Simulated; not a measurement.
# B2, PBE: a self-consistent calculation at fixed positions

Program: an electronic-structure code (development build), plane waves with its own PAW datasets. The system is an isolated atom, molecule or cluster in a periodic box.

## Input

Lengths are in Å, energies in eV and positions fractional. Keys for the starting density, mixing and convergence are left out.

```yaml
crystal:
  lattice:
    - [8.712585, 0.0, 0.0]
    - [0.0, 7.163581, 0.0]
    - [0.0, 0.0, 8.692721]
  atoms:
    - { symbol: B, position: [0.499957, 0.868686, 0.451405] }
    - { symbol: B, position: [0.375478, 0.974913, 0.313791] }
kpoints:
  mp_grid: { grid: [1, 1, 1], shift: [0.0, 0.0, 0.0] }
magnetization:
  spin_polarized: false
scf:
  occupations: { method: fermi_dirac }
  lower_state_search: "off"
hamiltonian:
  pseudopotentials: { kind: paw }
  xc: pbe
basis:
  ecutwfc: 420
```

## Result

- Free energy: -302.0008 eV per cell, -151.0004 eV per atom (its zero depends on the PAW datasets)
- Energy extrapolated to zero smearing: -301.8153 eV per cell
- Valence electrons: 6
- k-points at the start of the run: 1
- Spin: not polarised

Electrons near each atom are the smooth valence density's integral over a sphere (radii in Å: B 1.15). The spheres may overlap, only waves up to 11 Å⁻¹ are summed, and the values aren't ionic charges.

| Atom | Electrons |
|---|---|
| B 1 | 2.16 |
| B 2 | 2.16 |

Long-wave Fourier components of the smooth valence density, as its integral over the cell times exp(-iG·r), in electrons:

| h k l | d, Å | Re | Im |
|---|---|---|---|
| 1 0 0 | 8.713 | -4.55 | -1.88 |
| 0 0 1 | 8.693 | -3.57 | -3.25 |
| 0 1 0 | 7.164 | 4.21 | 2.25 |
| 1 0 1 | 6.154 | 1.37 | 2.90 |
| 1 0 -1 | 6.154 | 4.47 | -1.61 |
| 1 1 0 | 5.533 | -2.87 | -3.49 |
| 1 -1 0 | 5.533 | -3.34 | 0.34 |
| 0 1 1 | 5.528 | -1.51 | -4.24 |
| 0 1 -1 | 5.528 | -3.13 | 0.79 |
| 1 1 1 | 4.668 | -0.18 | 3.57 |
| 1 1 -1 | 4.668 | 3.72 | 0.54 |
| 1 -1 1 | 4.668 | 1.30 | 0.96 |
| 1 -1 -1 | 4.668 | 2.59 | -2.88 |
| 2 0 0 | 4.356 | 1.91 | 1.90 |

This state isn't known to be the ground state.
